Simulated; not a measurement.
# FeLaF3, r2SCAN with spin-orbit coupling: a self-consistent calculation at fixed positions

Program: an electronic-structure code (development build), plane waves with its own PAW datasets. The cell is a known structure type with other elements put in, then strained and with its atoms displaced. It was generated, and needn't be a real material.

## Input

Lengths are in Å, energies in eV and positions fractional. Keys for the starting density, mixing and convergence are left out.

```yaml
crystal:
  lattice:
    - [4.208711, 0.010156, 0.012632]
    - [0.010156, 4.091751, -0.032336]
    - [0.012632, -0.032336, 4.14985]
  atoms:
    - { symbol: Fe, position: [0.982297, 0.000617, 0.999349], spin: 4, spin_axis: [0.00304, -0.00779, 0.99997] }
    - { symbol: La, position: [0.490868, 0.514685, 0.448123] }
    - { symbol: F, position: [0.492898, 0.993807, 0.015] }
    - { symbol: F, position: [0.011328, 0.477617, 0.981187] }
    - { symbol: F, position: [0.006943, 0.997786, 0.507125] }
kpoints:
  mp_grid: { grid: [4, 5, 4], shift: [0.0, 0.5, 0.0] }
magnetization:
  noncollinear: true
  spin_orbit: true
scf:
  occupations: { method: fermi_dirac }
hamiltonian:
  pseudopotentials: { kind: paw_fr }
  xc: r2scan
basis:
  ecutwfc: 500
```

## Result

- Free energy: -13167.0284 eV per cell, -2633.4057 eV per atom (its zero depends on the PAW datasets)
- Energy extrapolated to zero smearing: -13166.9793 eV per cell
- Valence electrons: 48
- k-points at the start of the run: 80
- Spin: spinor wavefunctions
- Total spin moment of the cell: about (0.0, 0.0, 2.2) μB

Electrons near each atom are the smooth valence density's integral over a sphere (radii in Å: Fe 1.40, La 1.40, F 0.96). The spheres may overlap, only waves up to 11 Å⁻¹ are summed, and the values aren't ionic charges. The spin moments are the program's own, under a smooth weight round each atom that overlaps its neighbours', so an atom can show some of a neighbour's spin and they needn't add up to the total.

| Atom | Electrons | Spin moment (x, y, z), μB |
|---|---|---|
| Fe 1 | 15.73 | 0.01, -0.02, 2.95 |
| La 2 | 8.19 | 0.00, 0.00, -0.43 |
| F 3 | 6.75 | 0.00, 0.00, 0.13 |
| F 4 | 6.76 | 0.00, 0.00, 0.20 |
| F 5 | 6.75 | 0.00, 0.00, 0.17 |

Long-wave Fourier components of the smooth valence density, as its integral over the cell times exp(-iG·r), in electrons:

| h k l | d, Å | Re | Im |
|---|---|---|---|
| 1 0 0 | 4.209 | 13.1 | 0.14 |
| 0 0 1 | 4.149 | 13.5 | -1.52 |
| 0 1 0 | 4.091 | 13.3 | -0.02 |
| 1 0 1 | 2.964 | 9.62 | 3.80 |
| 1 0 -1 | 2.946 | 9.54 | -1.59 |
| 1 1 0 | 2.941 | 9.76 | 0.10 |
| 0 1 -1 | 2.937 | 9.44 | -1.37 |
| 1 -1 0 | 2.926 | 9.81 | 2.68 |
| 0 1 1 | 2.891 | 9.65 | -0.64 |
| 1 -1 1 | 2.409 | -6.49 | 1.38 |
| 1 1 -1 | 2.407 | -6.60 | 1.25 |
| 1 1 1 | 2.392 | -6.59 | -0.08 |
| 1 -1 -1 | 2.374 | -6.41 | 2.66 |
| 2 0 0 | 2.104 | 23.2 | 1.60 |

This state isn't known to be the ground state.
